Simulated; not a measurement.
# Zn2TeC2, PBE: a self-consistent calculation at fixed positions

Program: an electronic-structure code (development build), plane waves with its own PAW datasets. The cell is a known structure type with other elements put in, then strained and with its atoms displaced. It was generated, and needn't be a real material.

## Input

Lengths are in Å, energies in eV and positions fractional. Keys for the starting density, mixing and convergence are left out.

```yaml
crystal:
  lattice:
    - [-2.816296, 2.78608, 2.751776]
    - [2.822004, -2.826703, 2.798097]
    - [2.763282, 2.773689, -2.792389]
  atoms:
    - { symbol: Zn, position: [0.746518, 0.261898, 0.515975] }
    - { symbol: Zn, position: [0.235876, 0.738483, 0.476848] }
    - { symbol: Te, position: [0.499304, 0.503838, 0.007348] }
    - { symbol: C, position: [0.886642, 0.853456, 0.996525] }
    - { symbol: C, position: [0.094019, 0.129698, 0.997817] }
kpoints:
  mp_grid: { grid: [5, 5, 5], shift: [0.0, 0.5, 0.5] }
magnetization:
  spin_polarized: false
scf:
  occupations: { method: cold, width: 0.019 }
  lower_state_search: "off"
hamiltonian:
  pseudopotentials: { kind: paw }
  xc: pbe
basis:
  ecutwfc: 420
```

## Result

- Free energy: -14113.7982 eV per cell, -2822.7596 eV per atom (its zero depends on the PAW datasets)
- Energy extrapolated to zero smearing: -14113.7982 eV per cell
- Valence electrons: 48
- k-points at the start of the run: 63
- Spin: not polarised

Electrons near each atom are the smooth valence density's integral over a sphere (radii in Å: Zn 1.40, Te 1.40, C 1.06). The spheres may overlap, only waves up to 11 Å⁻¹ are summed, and the values aren't ionic charges.

| Atom | Electrons |
|---|---|
| Zn 1 | 10.93 |
| Zn 2 | 10.93 |
| Te 3 | 14.26 |
| C 4 | 4.06 |
| C 5 | 4.02 |

Long-wave Fourier components of the smooth valence density, as its integral over the cell times exp(-iG·r), in electrons:

| h k l | d, Å | Re | Im |
|---|---|---|---|
| 1 -1 0 | 3.978 | -1.92 | -0.71 |
| 0 1 -1 | 3.956 | -8.52 | -0.10 |
| 0 1 0 | 3.940 | -8.97 | 0.47 |
| 1 0 -1 | 3.933 | -4.95 | -0.32 |
| 0 0 1 | 3.903 | -1.75 | -0.84 |
| 1 0 0 | 3.899 | -6.03 | 0.27 |
| 1 -1 -1 | 2.792 | 28.8 | 1.15 |
| 1 -1 1 | 2.779 | 28.9 | 1.22 |
| 1 1 -1 | 2.775 | -6.92 | -0.23 |
| 1 -2 0 | 2.297 | -4.01 | -0.35 |
| 1 -2 1 | 2.297 | -5.49 | -0.09 |
| 0 2 -1 | 2.288 | 20.7 | -0.40 |
| 2 -1 -1 | 2.283 | -5.99 | -0.56 |
| 2 -1 0 | 2.273 | -4.08 | -0.02 |

This state isn't known to be the ground state.
